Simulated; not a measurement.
# Se7Be2Hg2, PBE with spin-orbit coupling: a self-consistent calculation at fixed positions

Program: an electronic-structure code (development build), plane waves with its own PAW datasets. The cell is a known structure type with other elements put in, at an estimated volume. It was generated, and needn't be a real material.

## Input

Lengths are in Å, energies in eV and positions fractional. Keys for the starting density, mixing and convergence are left out.

```yaml
crystal:
  lattice:
    - [0.0, 5.955221, 0.0]
    - [5.563283, -2.977611, 0.0]
    - [1.986665, 0.0, -8.070005]
  atoms:
    - { symbol: Se, position: [0.7886, 0.0526, 0.7638] }
    - { symbol: Se, position: [0.736, 0.9474, 0.2362] }
    - { symbol: Se, position: [0.6253, 0.5186, 0.6437] }
    - { symbol: Se, position: [0.1067, 0.4814, 0.3563] }
    - { symbol: Be, position: [0.9208, 0.8262, 0.7056] }
    - { symbol: Be, position: [0.0946, 0.1738, 0.2944] }
    - { symbol: Hg, position: [0.2092, 0.4184, 0.8025] }
    - { symbol: Hg, position: [0.7908, 0.5816, 0.1975] }
    - { symbol: Se, position: [0.1217, 0.7466, 0.8926] }
    - { symbol: Se, position: [0.3751, 0.2534, 0.1074] }
    - { symbol: Se, position: [0.2188, 0.0, 0.5] }
kpoints:
  mp_grid: { grid: [4, 4, 3], shift: [0.0, 0.5, 0.5] }
magnetization:
  noncollinear: true
  spin_orbit: true
scf:
  occupations: { method: fermi_dirac }
hamiltonian:
  pseudopotentials: { kind: paw_fr }
  xc: pbe
basis:
  ecutwfc: 420
```

## Result

- Free energy: -66177.2830 eV per cell, -6016.1166 eV per atom (its zero depends on the PAW datasets)
- Energy extrapolated to zero smearing: -66177.1076 eV per cell
- Valence electrons: 156
- k-points at the start of the run: 16
- Spin: spinor wavefunctions, with every site's spin moment under 0.01 μB

Electrons near each atom are the smooth valence density's integral over a sphere (radii in Å: Se 1.40, Be 1.31, Hg 1.40). The spheres may overlap, only waves up to 11 Å⁻¹ are summed, and the values aren't ionic charges.

| Atom | Electrons |
|---|---|
| Se 1 | 14.90 |
| Se 2 | 14.90 |
| Se 3 | 14.89 |
| Se 4 | 14.89 |
| Be 5 | 2.79 |
| Be 6 | 2.79 |
| Hg 7 | 18.64 |
| Hg 8 | 18.64 |
| Se 9 | 14.94 |
| Se 10 | 14.94 |
| Se 11 | 14.91 |

Long-wave Fourier components of the smooth valence density, as its integral over the cell times exp(-iG·r), in electrons:

| h k l | d, Å | Re | Im |
|---|---|---|---|
| 0 0 1 | 8.070 | 3.50 | 0.00 |
| 0 1 0 | 5.402 | -16.2 | 0.00 |
| 1 0 0 | 5.215 | 16.8 | -4.58 |
| 1 -1 0 | 5.215 | 16.8 | -4.58 |
| 0 1 1 | 5.086 | -2.31 | 0.00 |
| 1 0 1 | 4.631 | 13.7 | 0.82 |
| 1 -1 -1 | 4.631 | 13.7 | 0.82 |
| 1 0 -1 | 4.167 | -14.6 | -0.64 |
| 1 -1 1 | 4.167 | -14.6 | -0.64 |
| 0 1 -1 | 4.063 | -6.63 | 0.00 |
| 0 0 2 | 4.035 | -38.2 | 0.00 |
| 0 1 2 | 3.682 | 4.03 | 0.00 |
| 1 0 2 | 3.386 | 25.2 | -3.95 |
| 1 -1 -2 | 3.386 | 25.2 | -3.95 |

This state isn't known to be the ground state.
